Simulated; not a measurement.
# LaSb2Au2, a composed functional: a self-consistent calculation at fixed positions

Program: an electronic-structure code (development build), plane waves with its own PAW datasets. The cell is a known structure type with other elements put in, at an estimated volume. It was generated, and needn't be a real material.

## Input

Lengths are in Å, energies in eV and positions fractional. Keys for the starting density, mixing and convergence are left out.

```yaml
crystal:
  lattice:
    - [0.0, 4.687293, 0.0]
    - [4.687293, 0.0, 0.0]
    - [2.343646, 2.343646, -5.501111]
  atoms:
    - { symbol: La, position: [0.0, 0.0, 0.0] }
    - { symbol: Sb, position: [0.39, 0.39, 0.22] }
    - { symbol: Sb, position: [0.61, 0.61, 0.78] }
    - { symbol: Au, position: [0.75, 0.25, 0.5] }
    - { symbol: Au, position: [0.25, 0.75, 0.5] }
kpoints:
  mp_grid: { grid: [4, 4, 3], shift: [0.0, 0.0, 0.0] }
magnetization:
  spin_polarized: false
scf:
  occupations: { method: methfessel_paxton, width: 0.0719 }
  lower_state_search: "off"
hamiltonian:
  pseudopotentials: { kind: paw }
  xc: { exchange: r2scan, correlation: pbesol }
basis:
  ecutwfc: 500
```

## Result

- Free energy: -45647.9774 eV per cell, -9129.5955 eV per atom (its zero depends on the PAW datasets)
- Energy extrapolated to zero smearing: -45647.9776 eV per cell
- Valence electrons: 79
- k-points at the start of the run: 17
- Spin: not polarised

Electrons near each atom are the smooth valence density's integral over a sphere (radii in Å: La 1.40, Sb 1.40, Au 1.40). The spheres may overlap, only waves up to 11 Å⁻¹ are summed, and the values aren't ionic charges.

| Atom | Electrons |
|---|---|
| La 1 | 8.13 |
| Sb 2 | 13.39 |
| Sb 3 | 13.39 |
| Au 4 | 17.91 |
| Au 5 | 17.91 |

Long-wave Fourier components of the smooth valence density, as its integral over the cell times exp(-iG·r), in electrons:

| h k l | d, Å | Re | Im |
|---|---|---|---|
| 0 0 1 | 5.501 | -20.2 | 0.00 |
| 0 1 0 | 4.312 | -11.1 | 0.00 |
| 0 1 1 | 4.312 | -11.1 | 0.00 |
| 1 0 0 | 4.312 | -11.1 | 0.00 |
| 1 0 1 | 4.312 | -11.1 | 0.00 |
| 1 1 1 | 3.314 | -1.80 | 0.00 |
| 1 -1 0 | 3.314 | -1.81 | 0.00 |
| 0 1 2 | 2.888 | 11.9 | 0.00 |
| 1 0 2 | 2.888 | 11.9 | 0.00 |
| 0 1 -1 | 2.888 | 11.9 | 0.00 |
| 1 0 -1 | 2.888 | 11.9 | 0.00 |
| 1 1 0 | 2.839 | 29.1 | 0.00 |
| 1 1 2 | 2.839 | 29.1 | 0.00 |
| 1 -1 1 | 2.839 | 29.1 | 0.00 |

This state isn't known to be the ground state.
